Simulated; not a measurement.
# Np2O2S2, r2SCANh: a self-consistent calculation at fixed positions

Program: an electronic-structure code (development build), plane waves with its own PAW datasets. The cell matches entry 9009174 of the Crystallography Open Database, at 1.017 times its volume per atom.

## Input

Lengths are in Å, energies in eV and positions fractional. Keys for the starting density, mixing and convergence are left out.

```yaml
crystal:
  lattice:
    - [3.846713, 0.0, 0.0]
    - [0.0, 3.846713, 0.0]
    - [0.0, 0.0, 6.691772]
  atoms:
    - { symbol: Np, position: [0.0, 0.5, 0.2] }
    - { symbol: Np, position: [0.5, 0.0, 0.8] }
    - { symbol: O, position: [0.0, 0.0, 0.0] }
    - { symbol: O, position: [0.5, 0.5, 0.0] }
    - { symbol: S, position: [0.0, 0.5, 0.638] }
    - { symbol: S, position: [0.5, 0.0, 0.362] }
kpoints:
  mp_grid: { grid: [3, 3, 2], shift: [0, 0, 0] }
magnetization:
  spin_polarized: false
scf:
  occupations: { method: fermi_dirac }
hamiltonian:
  pseudopotentials: { kind: paw }
  xc: r2scanh
basis:
  ecutwfc: 500
```

## Result

The hybrid ran on the mesh above. Its free energy and density were then corrected to a 5×5×3 mesh, by adding the change that an r2SCAN run showed between the two meshes.

- Free energy: -32094.1984 eV per cell, -5349.0331 eV per atom (its zero depends on the PAW datasets)
- Valence electrons: 54
- Spin: not polarised

Electrons near each atom are the smooth valence density's integral over a sphere (radii in Å: Np 1.40, O 0.95, S 1.32). The spheres may overlap, only waves up to 11 Å⁻¹ are summed, and the values aren't ionic charges.

| Atom | Electrons |
|---|---|
| Np 1 | 11.94 |
| Np 2 | 11.94 |
| O 3 | 5.77 |
| O 4 | 5.77 |
| S 5 | 5.43 |
| S 6 | 5.43 |

Long-wave Fourier components of the smooth valence density, as the integral over the cell of the density times exp(-iG·r), in electrons:

| h k l | d, Å | Re | Im |
|---|---|---|---|
| 0 0 1 | 6.692 | 12.3 | 0.00 |
| 0 0 2 | 3.346 | -3.45 | 0.00 |
| 0 1 1 | 3.335 | 0.00 | 9.22 |
| 0 1 -1 | 3.335 | 0.00 | -9.22 |
| 1 0 1 | 3.335 | 0.00 | -9.25 |
| 1 0 -1 | 3.335 | 0.00 | 9.25 |
| 1 1 0 | 2.720 | -7.02 | 0.00 |
| 1 -1 0 | 2.720 | -7.09 | 0.00 |
| 0 1 2 | 2.525 | 0.00 | 9.38 |
| 0 1 -2 | 2.525 | 0.00 | -9.38 |
| 1 0 2 | 2.525 | 0.00 | -9.35 |
| 1 0 -2 | 2.525 | 0.00 | 9.35 |
| 1 1 1 | 2.520 | 7.38 | 0.00 |
| 1 1 -1 | 2.520 | 7.38 | 0.00 |

This state isn't known to be the ground state.
